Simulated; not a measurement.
# Lu2Na2S4, PBE with spin-orbit coupling: a self-consistent calculation at fixed positions

Program: an electronic-structure code (development build), plane waves with its own PAW datasets. The cell is a crystal's, with a point defect. It was generated, and needn't be a real material.

## Input

Lengths are in Å, energies in eV and positions fractional. Keys for the starting density, mixing and convergence are left out.

```yaml
crystal:
  lattice:
    - [5.828141, 3.329787, -0.027896]
    - [-1.942371, 3.329195, 0.014046]
    - [-0.035834, -2.212567, 6.780217]
  atoms:
    - { symbol: Lu, position: [0.242524, 0.745313, 0.522037] }
    - { symbol: Na, position: [0.734787, 0.260661, 0.486484] }
    - { symbol: Na, position: [0.992975, 0.985901, 0.006138] }
    - { symbol: Lu, position: [0.485206, 0.506802, 0.992096] }
    - { symbol: S, position: [0.145784, 0.324593, 0.723509] }
    - { symbol: S, position: [0.620079, 0.877723, 0.777266] }
    - { symbol: S, position: [0.404571, 0.115852, 0.273755] }
    - { symbol: S, position: [0.865424, 0.65736, 0.291509] }
kpoints:
  mp_grid: { grid: [3, 5, 3], shift: [0.5, 0.0, 0.0] }
magnetization:
  noncollinear: true
  spin_orbit: true
scf:
  occupations: { method: fermi_dirac }
hamiltonian:
  pseudopotentials: { kind: paw_fr }
  xc: pbe
basis:
  ecutwfc: 420
```

## Result

- Free energy: -36093.2621 eV per cell, -4511.6578 eV per atom (its zero depends on the PAW datasets)
- Energy extrapolated to zero smearing: -36093.2619 eV per cell
- Valence electrons: 92
- k-points at the start of the run: 23
- Spin: spinor wavefunctions, with every site's spin moment under 0.01 μB

Electrons near each atom are the smooth valence density's integral over a sphere (radii in Å: Lu 1.40, Na 1.40, S 1.32). The spheres may overlap, only waves up to 11 Å⁻¹ are summed, and the values aren't ionic charges.

| Atom | Electrons |
|---|---|
| Lu 1 | 22.87 |
| Na 2 | 8.50 |
| Na 3 | 8.26 |
| Lu 4 | 22.77 |
| S 5 | 5.51 |
| S 6 | 5.41 |
| S 7 | 5.37 |
| S 8 | 5.34 |

Long-wave Fourier components of the smooth valence density, as its integral over the cell times exp(-iG·r), in electrons:

| h k l | d, Å | Re | Im |
|---|---|---|---|
| 0 0 1 | 6.782 | -1.96 | 3.18 |
| 1 0 0 | 6.614 | -15.4 | -15.6 |
| 1 0 -1 | 5.199 | -20.1 | 13.4 |
| 1 0 1 | 4.377 | -9.27 | 10.6 |
| 0 1 0 | 3.714 | -11.2 | 13.2 |
| 0 1 -1 | 3.700 | -7.95 | -8.63 |
| 0 0 2 | 3.391 | 37.5 | 0.10 |
| 1 -1 0 | 3.316 | 1.19 | 0.58 |
| 2 0 0 | 3.307 | 0.00 | 0.88 |
| 1 1 -1 | 3.284 | 0.09 | -2.30 |
| 1 0 -2 | 3.251 | -1.63 | -7.97 |
| 2 0 -1 | 3.195 | 37.2 | 8.23 |
| 1 -1 1 | 3.177 | 36.9 | 4.61 |
| 1 1 0 | 3.166 | 37.1 | 3.54 |

This state isn't known to be the ground state.
